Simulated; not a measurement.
# Fe6Ga6Sc, PBE: a self-consistent calculation at fixed positions

Program: an electronic-structure code (development build), plane waves with its own PAW datasets. The cell matches entry 1524060 of the Crystallography Open Database, at 1.005 times its volume per atom.

## Input

Lengths are in Å, energies in eV and positions fractional. Keys for the starting density, mixing and convergence are left out.

```yaml
crystal:
  lattice:
    - [0.0, 0.0, 5.018081]
    - [4.223143, -4.314308, 2.509041]
    - [4.223143, 4.314308, -2.509041]
  atoms:
    - { symbol: Fe, position: [0.5, 0.757, 0.757] }
    - { symbol: Fe, position: [0.5, 0.243, 0.243] }
    - { symbol: Ga, position: [0.335, 0.165, 0.835] }
    - { symbol: Ga, position: [0.665, 0.835, 0.165] }
    - { symbol: Ga, position: [0.0, 0.336, 0.336] }
    - { symbol: Ga, position: [0.0, 0.664, 0.664] }
    - { symbol: Sc, position: [0.0, 0.0, 0.0] }
    - { symbol: Ga, position: [0.345, 0.655, 0.345] }
    - { symbol: Ga, position: [0.655, 0.345, 0.655] }
    - { symbol: Fe, position: [0.5, 0.0, 0.5] }
    - { symbol: Fe, position: [0.0, 0.0, 0.5] }
    - { symbol: Fe, position: [0.5, 0.5, 0.0] }
    - { symbol: Fe, position: [0.0, 0.5, 0.0] }
kpoints:
  mp_grid: { grid: [4, 3, 3], shift: [0.5, 0.0, 0.0] }
magnetization:
  spin_polarized: false
scf:
  occupations: { method: fermi_dirac }
  lower_state_search: "off"
hamiltonian:
  pseudopotentials: { kind: paw }
  xc: pbe
basis:
  ecutwfc: 420
```

## Result

- Free energy: -51718.7452 eV per cell, -3978.3650 eV per atom (its zero depends on the PAW datasets)
- Energy extrapolated to zero smearing: -51718.3293 eV per cell
- Valence electrons: 185
- k-points at the start of the run: 12
- Spin: not polarised

Electrons near each atom are the smooth valence density's integral over a sphere (radii in Å: Fe 1.40, Ga 1.40, Sc 1.40). The spheres may overlap, only waves up to 11 Å⁻¹ are summed, and the values aren't ionic charges.

| Atom | Electrons |
|---|---|
| Fe 1 | 16.05 |
| Fe 2 | 16.05 |
| Ga 3 | 12.34 |
| Ga 4 | 12.34 |
| Ga 5 | 12.21 |
| Ga 6 | 12.21 |
| Sc 7 | 9.44 |
| Ga 8 | 12.27 |
| Ga 9 | 12.27 |
| Fe 10 | 15.98 |
| Fe 11 | 15.98 |
| Fe 12 | 15.98 |
| Fe 13 | 15.98 |

Long-wave Fourier components of the smooth valence density, as its integral over the cell times exp(-iG·r), in electrons:

| h k l | d, Å | Re | Im |
|---|---|---|---|
| 0 0 1 | 6.036 | -2.64 | 0.00 |
| 0 1 0 | 6.036 | -2.64 | 0.00 |
| 1 0 0 | 4.338 | -20.4 | 0.00 |
| 1 1 -1 | 4.338 | -20.4 | 0.00 |
| 0 1 -1 | 4.314 | -15.6 | 0.00 |
| 1 0 -1 | 4.314 | -4.08 | 0.00 |
| 1 1 0 | 4.314 | -4.08 | 0.00 |
| 0 1 1 | 4.223 | -39.8 | 0.00 |
| 1 1 -2 | 3.051 | -1.99 | 0.00 |
| 1 2 -1 | 3.051 | -1.99 | 0.00 |
| 1 0 1 | 3.051 | -1.99 | 0.00 |
| 1 -1 0 | 3.051 | -1.99 | 0.00 |
| 1 0 -2 | 3.026 | 1.12 | 0.00 |
| 1 1 1 | 3.026 | 1.12 | 0.00 |

This state isn't known to be the ground state.
